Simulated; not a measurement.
# Ni2Hg2, PBE with spin-orbit coupling: a self-consistent calculation at fixed positions

Program: an electronic-structure code (development build), plane waves with its own PAW datasets. The cell is strained, with displaced atoms. It was generated, and needn't be a real material.

## Input

Lengths are in Å, energies in eV and positions fractional. Keys for the starting density, mixing and convergence are left out.

```yaml
crystal:
  lattice:
    - [3.056565, 0.058306, -3.253652]
    - [0.017795, 2.95901, -0.038511]
    - [3.050311, -0.022716, 3.247707]
  atoms:
    - { symbol: Ni, position: [0.983989, 0.585209, 0.507611], spin: 2, spin_axis: [0.6846, -0.0051, 0.7289] }
    - { symbol: Ni, position: [0.500479, 0.559298, 0.06564], spin: 2, spin_axis: [0.6846, -0.0051, 0.7289] }
    - { symbol: Hg, position: [0.052043, 0.885173, 0.003474] }
    - { symbol: Hg, position: [0.588622, 0.052558, 0.495205] }
kpoints:
  mp_grid: { grid: [4, 6, 4], shift: [0.0, 0.5, 0.5] }
magnetization:
  noncollinear: true
  spin_orbit: true
scf:
  occupations: { method: fermi_dirac }
hamiltonian:
  pseudopotentials: { kind: paw_fr }
  xc: pbe
basis:
  ecutwfc: 420
```

## Result

- Free energy: -39384.9598 eV per cell, -9846.2399 eV per atom (its zero depends on the PAW datasets)
- Energy extrapolated to zero smearing: -39384.9216 eV per cell
- Valence electrons: 76
- k-points at the start of the run: 96
- Spin: spinor wavefunctions, with every site's spin moment under 0.01 μB

Electrons near each atom are the smooth valence density's integral over a sphere (radii in Å: Ni 1.38, Hg 1.40). The spheres may overlap, only waves up to 11 Å⁻¹ are summed, and the values aren't ionic charges.

| Atom | Electrons |
|---|---|
| Ni 1 | 18.12 |
| Ni 2 | 18.00 |
| Hg 3 | 19.01 |
| Hg 4 | 19.05 |

Long-wave Fourier components of the smooth valence density, as its integral over the cell times exp(-iG·r), in electrons:

| h k l | d, Å | Re | Im |
|---|---|---|---|
| 1 0 0 | 4.454 | 1.48 | 4.92 |
| 0 0 1 | 4.447 | -1.30 | -6.38 |
| 1 0 -1 | 3.250 | -3.26 | -19.1 |
| 1 0 1 | 3.053 | -3.51 | -5.88 |
| 0 1 0 | 2.958 | -3.37 | 16.1 |
| 1 1 0 | 2.494 | 3.31 | 12.7 |
| 0 1 -1 | 2.473 | -3.49 | 4.37 |
| 0 1 1 | 2.453 | -0.38 | 11.5 |
| 1 -1 0 | 2.435 | -3.26 | -9.35 |
| 2 0 0 | 2.227 | 33.7 | -11.3 |
| 0 0 2 | 2.223 | 37.0 | -9.32 |
| 1 1 -1 | 2.216 | 35.5 | -7.35 |
| 1 -1 -1 | 2.160 | 29.4 | 5.35 |
| 1 1 1 | 2.137 | 31.1 | -16.3 |

This state isn't known to be the ground state.
